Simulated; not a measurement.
# Ga2Mo6, a composed functional: a self-consistent calculation at fixed positions

Program: an electronic-structure code (development build), plane waves with its own PAW datasets. The cell matches entry 4003983 of the Crystallography Open Database, at 0.985 times its volume per atom.

## Input

Lengths are in Å, energies in eV and positions fractional. Keys for the starting density, mixing and convergence are left out.

```yaml
crystal:
  lattice:
    - [4.91281442, 0.0, 0.0]
    - [0.0, 4.91281442, 0.0]
    - [0.0, 0.0, 4.91281442]
  atoms:
    - { symbol: Ga, position: [0.0, 0.0, 0.0] }
    - { symbol: Ga, position: [0.5, 0.5, 0.5] }
    - { symbol: Mo, position: [0.25, 0.0, 0.5] }
    - { symbol: Mo, position: [0.5, 0.75, 0.0] }
    - { symbol: Mo, position: [0.75, 0.0, 0.5] }
    - { symbol: Mo, position: [0.5, 0.25, 0.0] }
    - { symbol: Mo, position: [0.0, 0.5, 0.75] }
    - { symbol: Mo, position: [0.0, 0.5, 0.25] }
kpoints:
  mp_grid: { grid: [4, 4, 4], shift: [0.0, 0.0, 0.0] }
magnetization:
  spin_polarized: false
scf:
  occupations: { method: gaussian, width: 0.0165 }
  lower_state_search: "off"
hamiltonian:
  pseudopotentials: { kind: paw }
  xc: { exchange: rpbe, correlation: pbe }
basis:
  ecutwfc: 420
```

## Result

- Free energy: -37356.2138 eV per cell, -4669.5267 eV per atom (its zero depends on the PAW datasets)
- Energy extrapolated to zero smearing: -37356.2127 eV per cell
- Valence electrons: 110
- k-points at the start of the run: 10
- Spin: not polarised

Electrons near each atom are the smooth valence density's integral over a sphere (radii in Å: Ga 1.40, Mo 1.40). The spheres may overlap, only waves up to 11 Å⁻¹ are summed, and the values aren't ionic charges.

| Atom | Electrons |
|---|---|
| Ga 1 | 12.54 |
| Ga 2 | 12.54 |
| Mo 3 | 12.98 |
| Mo 4 | 12.98 |
| Mo 5 | 12.98 |
| Mo 6 | 12.98 |
| Mo 7 | 12.98 |
| Mo 8 | 12.98 |

Long-wave Fourier components of the smooth valence density, as its integral over the cell times exp(-iG·r), in electrons:

| h k l | d, Å | Re | Im |
|---|---|---|---|
| 0 1 1 | 3.474 | 1.84 | 0.00 |
| 0 1 -1 | 3.474 | 1.84 | 0.00 |
| 1 0 1 | 3.474 | 1.84 | 0.00 |
| 1 0 -1 | 3.474 | 1.84 | 0.00 |
| 1 1 0 | 3.474 | 1.84 | 0.00 |
| 1 -1 0 | 3.474 | 1.84 | 0.00 |
| 0 0 2 | 2.456 | 28.2 | 0.00 |
| 0 2 0 | 2.456 | 28.2 | 0.00 |
| 2 0 0 | 2.456 | 28.2 | 0.00 |
| 0 1 2 | 2.197 | 20.3 | 0.00 |
| 0 1 -2 | 2.197 | 20.3 | 0.00 |
| 0 2 1 | 2.197 | -20.3 | 0.00 |
| 0 2 -1 | 2.197 | -20.3 | 0.00 |
| 1 0 2 | 2.197 | -20.3 | 0.00 |

This state isn't known to be the ground state.
